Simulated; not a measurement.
# Na2Cl4Cs2Pd, PBE with spin-orbit coupling: a self-consistent calculation at fixed positions

Program: an electronic-structure code (development build), plane waves with its own PAW datasets. The cell is a known structure type with other elements put in, at an estimated volume. It was generated, and needn't be a real material.

## Input

Lengths are in Å, energies in eV and positions fractional. Keys for the starting density, mixing and convergence are left out.

```yaml
crystal:
  lattice:
    - [-3.869214, 3.869214, 4.270312]
    - [3.869214, -3.869214, 4.270312]
    - [3.869214, 3.869214, -4.270312]
  atoms:
    - { symbol: Na, position: [0.34743, 0.34743, 0.0] }
    - { symbol: Na, position: [0.65257, 0.65257, 0.0] }
    - { symbol: Cl, position: [0.1997, 0.1997, 0.3994] }
    - { symbol: Cl, position: [0.1997, 0.8003, 0.0] }
    - { symbol: Cl, position: [0.8003, 0.8003, 0.6006] }
    - { symbol: Cl, position: [0.8003, 0.1997, 0.0] }
    - { symbol: Cs, position: [0.75, 0.25, 0.5] }
    - { symbol: Cs, position: [0.25, 0.75, 0.5] }
    - { symbol: Pd, position: [0.0, 0.0, 0.0] }
kpoints:
  mp_grid: { grid: [3, 3, 4], shift: [0.0, 0.0, 0.0] }
magnetization:
  noncollinear: true
  spin_orbit: true
scf:
  occupations: { method: fermi_dirac }
hamiltonian:
  pseudopotentials: { kind: paw_fr }
  xc: pbe
basis:
  ecutwfc: 420
```

## Result

- Free energy: -25624.2673 eV per cell, -2847.1408 eV per atom (its zero depends on the PAW datasets)
- Energy extrapolated to zero smearing: -25624.2300 eV per cell
- Valence electrons: 82
- k-points at the start of the run: 14
- Spin: spinor wavefunctions, with every site's spin moment under 0.01 μB

Electrons near each atom are the smooth valence density's integral over a sphere (radii in Å: Na 1.40, Cl 1.28, Cs 1.40, Pd 1.40). The spheres may overlap, only waves up to 11 Å⁻¹ are summed, and the values aren't ionic charges.

| Atom | Electrons |
|---|---|
| Na 1 | 8.25 |
| Na 2 | 8.25 |
| Cl 3 | 6.36 |
| Cl 4 | 6.36 |
| Cl 5 | 6.36 |
| Cl 6 | 6.36 |
| Cs 7 | 6.70 |
| Cs 8 | 6.70 |
| Pd 9 | 17.99 |

Long-wave Fourier components of the smooth valence density, as its integral over the cell times exp(-iG·r), in electrons:

| h k l | d, Å | Re | Im |
|---|---|---|---|
| 0 1 0 | 5.735 | 13.9 | 0.00 |
| 0 1 -1 | 5.735 | 13.9 | 0.00 |
| 1 0 0 | 5.735 | 13.9 | 0.00 |
| 1 0 -1 | 5.735 | 13.9 | 0.00 |
| 0 0 1 | 5.472 | 21.2 | 0.00 |
| 1 -1 0 | 5.472 | 21.2 | 0.00 |
| 1 1 -1 | 4.270 | 19.6 | 0.00 |
| 1 -1 1 | 3.869 | 21.9 | 0.00 |
| 1 -1 -1 | 3.869 | 21.9 | 0.00 |
| 0 2 -1 | 3.366 | 16.9 | 0.00 |
| 1 1 0 | 3.366 | 16.9 | 0.00 |
| 1 1 -2 | 3.366 | 16.9 | 0.00 |
| 2 0 -1 | 3.366 | 16.9 | 0.00 |
| 2 -1 0 | 3.207 | 0.52 | 0.00 |

This state isn't known to be the ground state.
